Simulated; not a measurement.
# K2Se4Nb2, PBE: a self-consistent calculation at fixed positions

Program: an electronic-structure code (development build), plane waves with its own PAW datasets. The cell is strained, with displaced atoms. It was generated, and needn't be a real material.

## Input

Lengths are in Å, energies in eV and positions fractional. Keys for the starting density, mixing and convergence are left out.

```yaml
crystal:
  lattice:
    - [3.464233, 0.048927, 0.144135]
    - [-1.689744, 3.043351, -0.116583]
    - [0.705766, -0.25169, 17.284232]
  atoms:
    - { symbol: K, position: [0.03169, 0.051264, 0.001149] }
    - { symbol: K, position: [0.985257, 0.989863, 0.499307] }
    - { symbol: Se, position: [0.274904, 0.655321, 0.141389] }
    - { symbol: Se, position: [0.64064, 0.33685, 0.637515] }
    - { symbol: Se, position: [0.300269, 0.571845, 0.36767] }
    - { symbol: Se, position: [0.678837, 0.388452, 0.853808] }
    - { symbol: Nb, position: [0.990827, 0.03408, 0.250475] }
    - { symbol: Nb, position: [0.00149, 0.990193, 0.72977] }
kpoints:
  mp_grid: { grid: [6, 6, 1], shift: [0.5, 0.0, 0.0] }
magnetization:
  spin_polarized: false
scf:
  occupations: { method: fermi_dirac }
  lower_state_search: "off"
hamiltonian:
  pseudopotentials: { kind: paw }
  xc: pbe
basis:
  ecutwfc: 420
```

## Result

- Free energy: -34061.6367 eV per cell, -4257.7046 eV per atom (its zero depends on the PAW datasets)
- Energy extrapolated to zero smearing: -34061.6184 eV per cell
- Valence electrons: 108
- k-points at the start of the run: 18
- Spin: not polarised

Electrons near each atom are the smooth valence density's integral over a sphere (radii in Å: K 1.40, Se 1.40, Nb 1.40). The spheres may overlap, only waves up to 11 Å⁻¹ are summed, and the values aren't ionic charges.

| Atom | Electrons |
|---|---|
| K 1 | 7.91 |
| K 2 | 7.96 |
| Se 3 | 15.09 |
| Se 4 | 15.29 |
| Se 5 | 15.06 |
| Se 6 | 14.93 |
| Nb 7 | 11.07 |
| Nb 8 | 11.19 |

Long-wave Fourier components of the smooth valence density, as its integral over the cell times exp(-iG·r), in electrons:

| h k l | d, Å | Re | Im |
|---|---|---|---|
| 0 0 1 | 17.234 | -3.00 | 0.44 |
| 0 0 2 | 8.617 | -18.0 | -3.00 |
| 0 0 3 | 5.745 | 1.62 | -1.83 |
| 0 0 4 | 4.309 | -18.8 | 4.55 |
| 0 0 5 | 3.447 | 1.43 | -3.08 |
| 0 1 0 | 3.066 | -6.74 | -4.95 |
| 1 0 0 | 3.049 | 6.95 | -3.11 |
| 0 1 -1 | 3.035 | -21.2 | 1.18 |
| 1 0 1 | 3.032 | -28.1 | -6.12 |
| 0 1 1 | 3.002 | 21.5 | 3.50 |
| 1 0 -1 | 2.973 | 31.4 | 4.41 |
| 1 -1 1 | 2.972 | 27.7 | 0.74 |
| 1 -1 0 | 2.972 | 7.34 | -0.52 |
| 1 0 2 | 2.928 | -1.46 | -2.65 |

This state isn't known to be the ground state.
